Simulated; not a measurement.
# Au4CaCu, r2SCAN with spin-orbit coupling: a self-consistent calculation at fixed positions

Program: an electronic-structure code (development build), plane waves with its own PAW datasets. The cell is a crystal's, with a point defect. It was generated, and needn't be a real material.

## Input

Lengths are in Å, energies in eV and positions fractional. Keys for the starting density, mixing and convergence are left out.

```yaml
crystal:
  lattice:
    - [-0.012443, 3.782119, 3.780495]
    - [3.835631, -0.058718, 3.82677]
    - [3.801466, 3.794228, -0.024552]
  atoms:
    - { symbol: Au, position: [0.263428, 0.247878, 0.24407] }
    - { symbol: Ca, position: [0.00636, 0.002158, 0.990832] }
    - { symbol: Au, position: [0.624342, 0.622062, 0.627735] }
    - { symbol: Cu, position: [0.12499, 0.625575, 0.629393] }
    - { symbol: Au, position: [0.62001, 0.623133, 0.128331] }
    - { symbol: Au, position: [0.617053, 0.130413, 0.625333] }
kpoints:
  mp_grid: { grid: [4, 4, 4], shift: [0.5, 0.5, 0.0] }
magnetization:
  noncollinear: true
  spin_orbit: true
scf:
  occupations: { method: fermi_dirac, width: 0.0346 }
hamiltonian:
  pseudopotentials: { kind: paw_fr }
  xc: r2scan
basis:
  ecutwfc: 500
```

## Result

- Free energy: -61007.3143 eV per cell, -10167.8857 eV per atom (its zero depends on the PAW datasets)
- Energy extrapolated to zero smearing: -61007.3107 eV per cell
- Valence electrons: 105
- k-points at the start of the run: 32
- Spin: spinor wavefunctions, with every site's spin moment under 0.01 μB

Electrons near each atom are the smooth valence density's integral over a sphere (radii in Å: Au 1.40, Ca 1.40, Cu 1.40). The spheres may overlap, only waves up to 11 Å⁻¹ are summed, and the values aren't ionic charges.

| Atom | Electrons |
|---|---|
| Au 1 | 17.75 |
| Ca 2 | 8.44 |
| Au 3 | 18.02 |
| Cu 4 | 18.52 |
| Au 5 | 18.01 |
| Au 6 | 18.00 |

Long-wave Fourier components of the smooth valence density, as its integral over the cell times exp(-iG·r), in electrons:

| h k l | d, Å | Re | Im |
|---|---|---|---|
| 0 1 0 | 4.464 | -15.6 | 6.59 |
| 0 0 1 | 4.411 | -14.3 | 8.06 |
| 1 0 0 | 4.392 | -15.0 | 3.88 |
| 1 1 1 | 4.373 | -14.6 | -7.25 |
| 0 1 1 | 3.825 | -7.21 | -2.44 |
| 1 0 1 | 3.817 | -6.57 | 2.81 |
| 1 1 0 | 3.815 | -6.58 | 2.68 |
| 0 1 -1 | 2.724 | 19.0 | 0.09 |
| 1 -1 0 | 2.718 | 12.5 | -2.05 |
| 1 2 1 | 2.709 | 19.0 | -0.43 |
| 1 0 -1 | 2.694 | 12.2 | -1.92 |
| 1 1 2 | 2.685 | 18.8 | -0.23 |
| 2 1 1 | 2.674 | 12.1 | 0.16 |
| 1 -1 1 | 2.323 | 19.5 | -23.5 |

This state isn't known to be the ground state.
